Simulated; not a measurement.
# Os2Hg2, LDA: a self-consistent calculation at fixed positions

Program: an electronic-structure code (development build), plane waves with its own PAW datasets. The cell is a known structure type with other elements put in, at an estimated volume. It was generated, and needn't be a real material.

## Input

Lengths are in Å, energies in eV and positions fractional. Keys for the starting density, mixing and convergence are left out.

```yaml
crystal:
  lattice:
    - [4.35578257, 0.0, 0.0]
    - [0.0, 4.35578257, 0.0]
    - [0.0, 0.0, 3.24103205]
  atoms:
    - { symbol: Os, position: [0.0, 0.5, 0.5], spin: 2, spin_axis: [0.73172, 0.66728, 0.13901] }
    - { symbol: Os, position: [0.5, 0.0, 0.5], spin: 2, spin_axis: [-0.53829, -0.81972, -0.19571] }
    - { symbol: Hg, position: [0.0, 0.0, 0.0] }
    - { symbol: Hg, position: [0.5, 0.5, 0.0] }
kpoints:
  mp_grid: { grid: [4, 4, 6], shift: [0.0, 0.0, 0.0] }
magnetization:
  noncollinear: true
  spin_orbit: false
scf:
  occupations: { method: fermi_dirac }
hamiltonian:
  pseudopotentials: { kind: paw }
  xc: lda
basis:
  ecutwfc: 420
```

## Result

- Free energy: -49277.2229 eV per cell, -12319.3057 eV per atom (its zero depends on the PAW datasets)
- Energy extrapolated to zero smearing: -49277.1293 eV per cell
- Valence electrons: 72
- k-points at the start of the run: 24
- Spin: spinor wavefunctions, with every site's spin moment under 0.01 μB

Electrons near each atom are the smooth valence density's integral over a sphere (radii in Å: Os 1.40, Hg 1.40). The spheres may overlap, only waves up to 11 Å⁻¹ are summed, and the values aren't ionic charges.

| Atom | Electrons |
|---|---|
| Os 1 | 14.89 |
| Os 2 | 14.89 |
| Hg 3 | 19.11 |
| Hg 4 | 19.11 |

Long-wave Fourier components of the smooth valence density, as its integral over the cell times exp(-iG·r), in electrons:

| h k l | d, Å | Re | Im |
|---|---|---|---|
| 0 0 1 | 3.241 | 6.89 | 0.00 |
| 1 1 0 | 3.080 | 6.80 | 0.00 |
| 1 -1 0 | 3.080 | 6.80 | 0.00 |
| 1 1 1 | 2.233 | 30.4 | 0.00 |
| 1 1 -1 | 2.233 | 30.4 | 0.00 |
| 1 -1 1 | 2.233 | 30.4 | 0.00 |
| 1 -1 -1 | 2.233 | 30.4 | 0.00 |
| 0 2 0 | 2.178 | 29.4 | 0.00 |
| 2 0 0 | 2.178 | 29.4 | 0.00 |
| 0 2 1 | 1.808 | 4.60 | 0.00 |
| 0 2 -1 | 1.808 | 4.60 | 0.00 |
| 2 0 1 | 1.808 | 4.60 | 0.00 |
| 2 0 -1 | 1.808 | 4.60 | 0.00 |
| 0 0 2 | 1.621 | 16.8 | 0.00 |

This state isn't known to be the ground state.
